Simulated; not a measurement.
# Ta4Re4Si4, r2SCAN: a self-consistent calculation at fixed positions

Program: an electronic-structure code (development build), plane waves with its own PAW datasets. The cell is a slab in vacuum. It was generated, and needn't be a real material.

## Input

Lengths are in Å, energies in eV and positions fractional. Keys for the starting density, mixing and convergence are left out.

```yaml
crystal:
  lattice:
    - [6.481049, 0.0, 0.0]
    - [-0.283273, -7.448129, 0.0]
    - [0.0, 0.0, 19.04623981]
  atoms:
    - { symbol: Ta, position: [0.025788, 0.819973, 0.44834279] }
    - { symbol: Ta, position: [0.479465, 0.32343, 0.55348762] }
    - { symbol: Ta, position: [0.52314, 0.670272, 0.45147269] }
    - { symbol: Ta, position: [0.971925, 0.170875, 0.55161339] }
    - { symbol: Re, position: [0.129566, 0.442857, 0.44736775] }
    - { symbol: Re, position: [0.361508, 0.931088, 0.55371769] }
    - { symbol: Re, position: [0.649411, 0.05209, 0.44756074] }
    - { symbol: Re, position: [0.87826, 0.55565, 0.55093584] }
    - { symbol: Si, position: [0.254375, 0.128539, 0.44628232] }
    - { symbol: Si, position: [0.236459, 0.600215, 0.54621908] }
    - { symbol: Si, position: [0.769516, 0.364445, 0.44742759] }
    - { symbol: Si, position: [0.732127, 0.882503, 0.5507774] }
kpoints:
  mp_grid: { grid: [3, 3, 1], shift: [0.0, 0.0, 0.0] }
magnetization:
  spin_polarized: false
scf:
  occupations: { method: fermi_dirac }
  lower_state_search: "off"
hamiltonian:
  pseudopotentials: { kind: paw }
  xc: r2scan
efield:
  axis: 3
  dipole_correction: true
  amplitude: -0.09
basis:
  ecutwfc: 500
```

## Result

- Free energy: -85840.4626 eV per cell, -7153.3719 eV per atom (its zero depends on the PAW datasets)
- Energy extrapolated to zero smearing: -85840.1988 eV per cell
- Valence electrons: 128
- k-points at the start of the run: 5
- Spin: not polarised

Electrons near each atom are the smooth valence density's integral over a sphere (radii in Å: Ta 1.40, Re 1.40, Si 1.40). The spheres may overlap, only waves up to 11 Å⁻¹ are summed, and the values aren't ionic charges.

| Atom | Electrons |
|---|---|
| Ta 1 | 10.90 |
| Ta 2 | 10.86 |
| Ta 3 | 10.91 |
| Ta 4 | 10.92 |
| Re 5 | 13.77 |
| Re 6 | 13.51 |
| Re 7 | 13.60 |
| Re 8 | 13.65 |
| Si 9 | 3.47 |
| Si 10 | 3.98 |
| Si 11 | 3.72 |
| Si 12 | 3.71 |

Long-wave Fourier components of the smooth valence density, as its integral over the cell times exp(-iG·r), in electrons:

| h k l | d, Å | Re | Im |
|---|---|---|---|
| 0 0 1 | 19.046 | -119 | 0.15 |
| 0 0 2 | 9.523 | 94.1 | -0.24 |
| 0 1 0 | 7.448 | -0.68 | 0.58 |
| 0 1 1 | 6.937 | 4.36 | -0.55 |
| 0 1 -1 | 6.937 | -2.89 | -0.83 |
| 1 0 0 | 6.476 | 2.37 | 0.40 |
| 0 0 3 | 6.349 | -60.6 | 0.24 |
| 1 0 1 | 6.132 | -1.81 | -1.11 |
| 1 0 -1 | 6.132 | -2.65 | 0.27 |
| 0 1 2 | 5.867 | -7.51 | 0.71 |
| 0 1 -2 | 5.867 | 5.76 | 1.17 |
| 1 0 2 | 5.355 | 1.08 | 1.64 |
| 1 0 -2 | 5.355 | 2.60 | -0.65 |
| 1 -1 0 | 4.982 | -13.8 | 2.47 |

This state isn't known to be the ground state.
